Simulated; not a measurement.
# Ce4As4Cd4O4, PBE: a self-consistent calculation at fixed positions

Program: an electronic-structure code (development build), plane waves with its own PAW datasets. The cell is disordered. It was generated, and needn't be a real material.

## Input

Lengths are in Å, energies in eV and positions fractional. Keys for the starting density, mixing and convergence are left out.

```yaml
crystal:
  lattice:
    - [6.814998, -0.270956, -0.757808]
    - [0.445727, 7.725915, 1.239461]
    - [0.374399, 0.096807, 6.681525]
  atoms:
    - { symbol: Ce, position: [0.139373, 0.010676, 0.152419] }
    - { symbol: Ce, position: [0.84484, 0.680884, 0.015827] }
    - { symbol: Ce, position: [0.345439, 0.659563, 0.969204] }
    - { symbol: Ce, position: [0.096876, 0.438508, 0.458708] }
    - { symbol: As, position: [0.387247, 0.734555, 0.436666] }
    - { symbol: As, position: [0.35893, 0.01942, 0.557762] }
    - { symbol: As, position: [0.568929, 0.42156, 0.74791] }
    - { symbol: As, position: [0.902316, 0.156912, 0.750438] }
    - { symbol: Cd, position: [0.619117, 0.959458, 0.216737] }
    - { symbol: Cd, position: [0.799486, 0.280741, 0.073533] }
    - { symbol: Cd, position: [0.975031, 0.877685, 0.588401] }
    - { symbol: Cd, position: [0.443406, 0.288142, 0.240643] }
    - { symbol: O, position: [0.742804, 0.711443, 0.438381] }
    - { symbol: O, position: [0.199526, 0.361261, 0.872152] }
    - { symbol: O, position: [0.340605, 0.228473, 0.728482] }
    - { symbol: O, position: [0.539429, 0.154441, 0.917057] }
kpoints:
  mp_grid: { grid: [3, 3, 3], shift: [0.5, 0.5, 0.0] }
magnetization:
  spin_polarized: false
scf:
  occupations: { method: fermi_dirac }
  lower_state_search: "off"
hamiltonian:
  pseudopotentials: { kind: paw }
  xc: pbe
basis:
  ecutwfc: 420
```

## Result

- Free energy: -81005.7706 eV per cell, -5062.8607 eV per atom (its zero depends on the PAW datasets)
- Energy extrapolated to zero smearing: -81005.1957 eV per cell
- Valence electrons: 212
- k-points at the start of the run: 14
- Spin: not polarised

Electrons near each atom are the smooth valence density's integral over a sphere (radii in Å: Ce 1.40, As 1.40, Cd 1.40, O 0.95). The spheres may overlap, only waves up to 11 Å⁻¹ are summed, and the values aren't ionic charges.

| Atom | Electrons |
|---|---|
| Ce 1 | 9.37 |
| Ce 2 | 9.35 |
| Ce 3 | 9.33 |
| Ce 4 | 9.24 |
| As 5 | 14.01 |
| As 6 | 13.99 |
| As 7 | 13.82 |
| As 8 | 13.89 |
| Cd 9 | 18.84 |
| Cd 10 | 18.95 |
| Cd 11 | 18.77 |
| Cd 12 | 18.81 |
| O 13 | 5.42 |
| O 14 | 5.39 |
| O 15 | 5.46 |
| O 16 | 5.47 |

Long-wave Fourier components of the smooth valence density, as its integral over the cell times exp(-iG·r), in electrons:

| h k l | d, Å | Re | Im |
|---|---|---|---|
| 0 1 0 | 7.716 | 21.3 | -20.8 |
| 1 0 0 | 6.851 | -20.1 | 4.40 |
| 0 0 1 | 6.579 | -1.81 | -6.77 |
| 0 1 1 | 5.506 | -8.66 | -38.2 |
| 1 1 0 | 5.149 | 13.0 | 13.0 |
| 1 -1 0 | 5.098 | 0.98 | -7.25 |
| 1 0 -1 | 4.884 | -6.59 | 2.05 |
| 0 1 -1 | 4.621 | -21.6 | -21.5 |
| 1 0 1 | 4.618 | 1.69 | 47.3 |
| 1 -1 -1 | 4.378 | -21.3 | -13.7 |
| 1 1 1 | 4.211 | 16.6 | 27.4 |
| 1 1 -1 | 3.915 | 4.05 | -20.7 |
| 0 2 0 | 3.858 | -20.0 | 19.4 |
| 1 -1 1 | 3.753 | -6.34 | 24.0 |

This state isn't known to be the ground state.
